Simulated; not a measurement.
# GaTiCo2IAs4O6K, r2SCAN: a self-consistent calculation at fixed positions

Program: an electronic-structure code (development build), plane waves with its own PAW datasets. The cell is a stack of two films. It was generated, and needn't be a real material.

## Input

Lengths are in Å, energies in eV and positions fractional. Keys for the starting density, mixing and convergence are left out.

```yaml
crystal:
  lattice:
    - [4.605308, -0.090243, -0.095437]
    - [2.380807, -4.0368, -0.012329]
    - [-0.307052, -0.131473, 15.07514]
  atoms:
    - { symbol: Ga, position: [0.343458, 0.522781, 0.155119] }
    - { symbol: Ti, position: [0.671611, 0.862152, 0.071152] }
    - { symbol: Co, position: [0.259796, 0.465944, 0.02589] }
    - { symbol: Co, position: [0.964339, 0.128285, 0.105292] }
    - { symbol: I, position: [0.312994, 0.796327, 0.648267] }
    - { symbol: As, position: [0.632331, 0.215686, 0.817721] }
    - { symbol: As, position: [0.925525, 0.543917, 0.820312] }
    - { symbol: As, position: [0.610104, 0.163316, 0.485216] }
    - { symbol: As, position: [0.817832, 0.562667, 0.487985] }
    - { symbol: O, position: [0.778589, 0.337475, 0.904393] }
    - { symbol: O, position: [0.276999, 0.401748, 0.902355] }
    - { symbol: O, position: [0.795008, 0.842067, 0.911853] }
    - { symbol: O, position: [0.709213, 0.933332, 0.412669] }
    - { symbol: O, position: [0.250711, 0.385129, 0.427243] }
    - { symbol: O, position: [0.778639, 0.350661, 0.403204] }
    - { symbol: K, position: [0.296929, 0.870849, 0.281289] }
kpoints:
  mp_grid: { grid: [5, 5, 2], shift: [0.0, 0.5, 0.0] }
magnetization:
  spin_polarized: false
scf:
  occupations: { method: gaussian, width: 0.1427 }
  lower_state_search: "off"
hamiltonian:
  pseudopotentials: { kind: paw }
  xc: r2scan
basis:
  ecutwfc: 500
```

## Result

- Free energy: -48480.3222 eV per cell, -3030.0201 eV per atom (its zero depends on the PAW datasets)
- Energy extrapolated to zero smearing: -48480.2855 eV per cell
- Valence electrons: 181
- k-points at the start of the run: 26
- Spin: not polarised

Electrons near each atom are the smooth valence density's integral over a sphere (radii in Å: Ga 1.40, Ti 1.40, Co 1.39, I 1.40, As 1.40, O 0.95, K 1.40). The spheres may overlap, only waves up to 11 Å⁻¹ are summed, and the values aren't ionic charges.

| Atom | Electrons |
|---|---|
| Ga 1 | 12.54 |
| Ti 2 | 10.76 |
| Co 3 | 17.06 |
| Co 4 | 16.52 |
| I 5 | 15.09 |
| As 6 | 15.04 |
| As 7 | 14.89 |
| As 8 | 17.25 |
| As 9 | 15.18 |
| O 10 | 5.83 |
| O 11 | 5.82 |
| O 12 | 5.72 |
| O 13 | 6.28 |
| O 14 | 5.91 |
| O 15 | 5.88 |
| K 16 | 7.95 |

Long-wave Fourier components of the smooth valence density, as its integral over the cell times exp(-iG·r), in electrons:

| h k l | d, Å | Re | Im |
|---|---|---|---|
| 0 0 1 | 15.064 | 18.5 | 1.11 |
| 0 0 2 | 7.532 | 33.7 | 4.24 |
| 0 0 3 | 5.021 | -35.4 | -35.4 |
| 1 1 0 | 4.055 | 4.76 | 22.7 |
| 0 1 0 | 3.989 | -20.2 | -10.9 |
| 1 1 -1 | 3.943 | 4.68 | 26.9 |
| 1 0 0 | 3.918 | -3.81 | 12.0 |
| 1 1 1 | 3.889 | 1.74 | 11.2 |
| 0 1 1 | 3.874 | -11.5 | -15.7 |
| 0 1 -1 | 3.838 | -7.80 | 0.18 |
| 1 0 -1 | 3.834 | 24.2 | -12.7 |
| 0 0 4 | 3.766 | -17.7 | -6.07 |
| 1 0 1 | 3.751 | 2.03 | -13.3 |
| 1 1 -2 | 3.612 | -5.47 | 45.6 |

This state isn't known to be the ground state.
